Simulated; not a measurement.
# Cu2Ba2Se6Y2, r2SCAN with spin-orbit coupling: a self-consistent calculation at fixed positions

Program: an electronic-structure code (development build), plane waves with its own PAW datasets. The cell is a known structure type with other elements put in, at an estimated volume. It was generated, and needn't be a real material.

## Input

Lengths are in Å, energies in eV and positions fractional. Keys for the starting density, mixing and convergence are left out.

```yaml
crystal:
  lattice:
    - [4.184707, 0.0, 0.0]
    - [2.092354, -6.991627, 0.0]
    - [0.0, 0.0, -10.732286]
  atoms:
    - { symbol: Cu, position: [0.4673, 0.0654, 0.75] }
    - { symbol: Cu, position: [0.5327, 0.9346, 0.25] }
    - { symbol: Ba, position: [0.74997, 0.50006, 0.75] }
    - { symbol: Ba, position: [0.25003, 0.49994, 0.25] }
    - { symbol: Se, position: [0.3622, 0.2756, 0.94085] }
    - { symbol: Se, position: [0.6378, 0.7244, 0.44085] }
    - { symbol: Se, position: [0.6378, 0.7244, 0.05915] }
    - { symbol: Se, position: [0.3622, 0.2756, 0.55915] }
    - { symbol: "Y", position: [0.0, 0.0, 0.0] }
    - { symbol: "Y", position: [0.0, 0.0, 0.5] }
    - { symbol: Se, position: [0.07094, 0.85812, 0.75] }
    - { symbol: Se, position: [0.92906, 0.14188, 0.25] }
kpoints:
  mp_grid: { grid: [5, 3, 2], shift: [0.5, 0.0, 0.5] }
magnetization:
  noncollinear: true
  spin_orbit: true
scf:
  occupations: { method: fermi_dirac }
hamiltonian:
  pseudopotentials: { kind: paw_fr }
  xc: r2scan
basis:
  ecutwfc: 500
```

## Result

- Free energy: -65742.4325 eV per cell, -5478.5360 eV per atom (its zero depends on the PAW datasets)
- Energy extrapolated to zero smearing: -65742.4324 eV per cell
- Valence electrons: 176
- k-points at the start of the run: 8
- Spin: spinor wavefunctions, with every site's spin moment under 0.01 μB

Electrons near each atom are the smooth valence density's integral over a sphere (radii in Å: Cu 1.40, Ba 1.40, Se 1.40, Y 1.40). The spheres may overlap, only waves up to 11 Å⁻¹ are summed, and the values aren't ionic charges.

| Atom | Electrons |
|---|---|
| Cu 1 | 18.50 |
| Cu 2 | 18.50 |
| Ba 3 | 7.33 |
| Ba 4 | 7.33 |
| Se 5 | 15.15 |
| Se 6 | 15.15 |
| Se 7 | 15.15 |
| Se 8 | 15.15 |
| Y 9 | 8.70 |
| Y 10 | 8.70 |
| Se 11 | 15.22 |
| Se 12 | 15.22 |

Long-wave Fourier components of the smooth valence density, as its integral over the cell times exp(-iG·r), in electrons:

| h k l | d, Å | Re | Im |
|---|---|---|---|
| 0 1 0 | 6.992 | 44.7 | 0.00 |
| 0 1 1 | 5.858 | 12.3 | 0.00 |
| 0 1 -1 | 5.858 | -12.3 | 0.00 |
| 0 0 2 | 5.366 | -18.2 | 0.00 |
| 0 1 2 | 4.257 | -27.6 | 0.00 |
| 0 1 -2 | 4.257 | -27.6 | 0.00 |
| 1 0 0 | 4.009 | -28.3 | 0.00 |
| 1 1 0 | 4.009 | -28.3 | 0.00 |
| 1 0 1 | 3.756 | 21.4 | 0.00 |
| 1 0 -1 | 3.756 | -21.4 | 0.00 |
| 1 1 1 | 3.756 | -21.4 | 0.00 |
| 1 1 -1 | 3.756 | 21.4 | 0.00 |
| 0 2 0 | 3.496 | -8.70 | 0.00 |
| 0 2 1 | 3.324 | -5.89 | 0.00 |

This state isn't known to be the ground state.
